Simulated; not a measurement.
# P2Pb4S8Br2, a composed functional: a self-consistent calculation at fixed positions

Program: an electronic-structure code (development build), plane waves with its own PAW datasets. The cell is a known structure type with other elements put in, at an estimated volume. It was generated, and needn't be a real material.

## Input

Lengths are in Å, energies in eV and positions fractional. Keys for the starting density, mixing and convergence are left out.

```yaml
crystal:
  lattice:
    - [0.0, 3.845038, 0.0]
    - [10.031203, -1.922519, 0.0]
    - [-4.387439, 1.922519, -10.127364]
  atoms:
    - { symbol: P, position: [0.33668, 0.10714, 0.43378] }
    - { symbol: P, position: [0.66332, 0.89286, 0.56622] }
    - { symbol: Pb, position: [0.04659, 0.31008, 0.2169] }
    - { symbol: Pb, position: [0.95341, 0.68992, 0.7831] }
    - { symbol: Pb, position: [0.70494, 0.31292, 0.90304] }
    - { symbol: Pb, position: [0.29506, 0.68708, 0.09696] }
    - { symbol: S, position: [0.2123, 0.0764, 0.6518] }
    - { symbol: S, position: [0.7877, 0.9236, 0.3482] }
    - { symbol: S, position: [0.3195, 0.5075, 0.8685] }
    - { symbol: S, position: [0.6805, 0.4925, 0.1315] }
    - { symbol: S, position: [0.1013, 0.1779, 0.9753] }
    - { symbol: S, position: [0.8987, 0.8221, 0.0247] }
    - { symbol: S, position: [0.4634, 0.139, 0.2122] }
    - { symbol: S, position: [0.5366, 0.861, 0.7878] }
    - { symbol: Br, position: [0.89602, 0.32676, 0.53472] }
    - { symbol: Br, position: [0.10398, 0.67324, 0.46528] }
kpoints:
  mp_grid: { grid: [5, 2, 2], shift: [0.5, 0.5, 0.0] }
magnetization:
  spin_polarized: false
scf:
  occupations: { method: fermi_dirac }
  lower_state_search: "off"
hamiltonian:
  pseudopotentials: { kind: paw }
  xc:
    exchange: { pbe: { weight: 1.0, kappa: 0.622, mu: 0.2448 } }
    correlation: { pbe: { weight: 1.0, beta: 0.0514 } }
basis:
  ecutwfc: 420
```

## Result

- Free energy: -62167.7511 eV per cell, -3885.4844 eV per atom (its zero depends on the PAW datasets)
- Energy extrapolated to zero smearing: -62167.6012 eV per cell
- Valence electrons: 128
- k-points at the start of the run: 10
- Spin: not polarised

Electrons near each atom are the smooth valence density's integral over a sphere (radii in Å: P 1.39, Pb 1.40, S 1.32, Br 1.40). The spheres may overlap, only waves up to 11 Å⁻¹ are summed, and the values aren't ionic charges.

| Atom | Electrons |
|---|---|
| P 1 | 3.99 |
| P 2 | 3.99 |
| Pb 3 | 12.07 |
| Pb 4 | 12.07 |
| Pb 5 | 12.05 |
| Pb 6 | 12.05 |
| S 7 | 5.11 |
| S 8 | 5.11 |
| S 9 | 5.31 |
| S 10 | 5.31 |
| S 11 | 5.31 |
| S 12 | 5.31 |
| S 13 | 5.23 |
| S 14 | 5.23 |
| Br 15 | 5.97 |
| Br 16 | 5.97 |

Long-wave Fourier components of the smooth valence density, as its integral over the cell times exp(-iG·r), in electrons:

| h k l | d, Å | Re | Im |
|---|---|---|---|
| 0 0 1 | 10.127 | 20.7 | 0.00 |
| 0 1 0 | 9.204 | -7.81 | 0.00 |
| 0 1 -1 | 8.762 | -4.67 | 0.00 |
| 0 1 1 | 5.766 | -25.8 | 0.00 |
| 0 1 -2 | 5.444 | -4.55 | 0.00 |
| 0 0 2 | 5.064 | -1.60 | 0.00 |
| 0 2 -1 | 5.006 | -14.2 | 0.00 |
| 0 2 0 | 4.602 | -26.9 | 0.00 |
| 0 2 -2 | 4.381 | 6.43 | 0.00 |
| 0 1 2 | 3.839 | 4.70 | 0.00 |
| 1 0 0 | 3.756 | 13.6 | 0.00 |
| 1 -1 1 | 3.756 | 13.6 | 0.00 |
| 0 1 -3 | 3.677 | -19.8 | 0.00 |
| 0 2 1 | 3.676 | -10.8 | 0.00 |

This state isn't known to be the ground state.
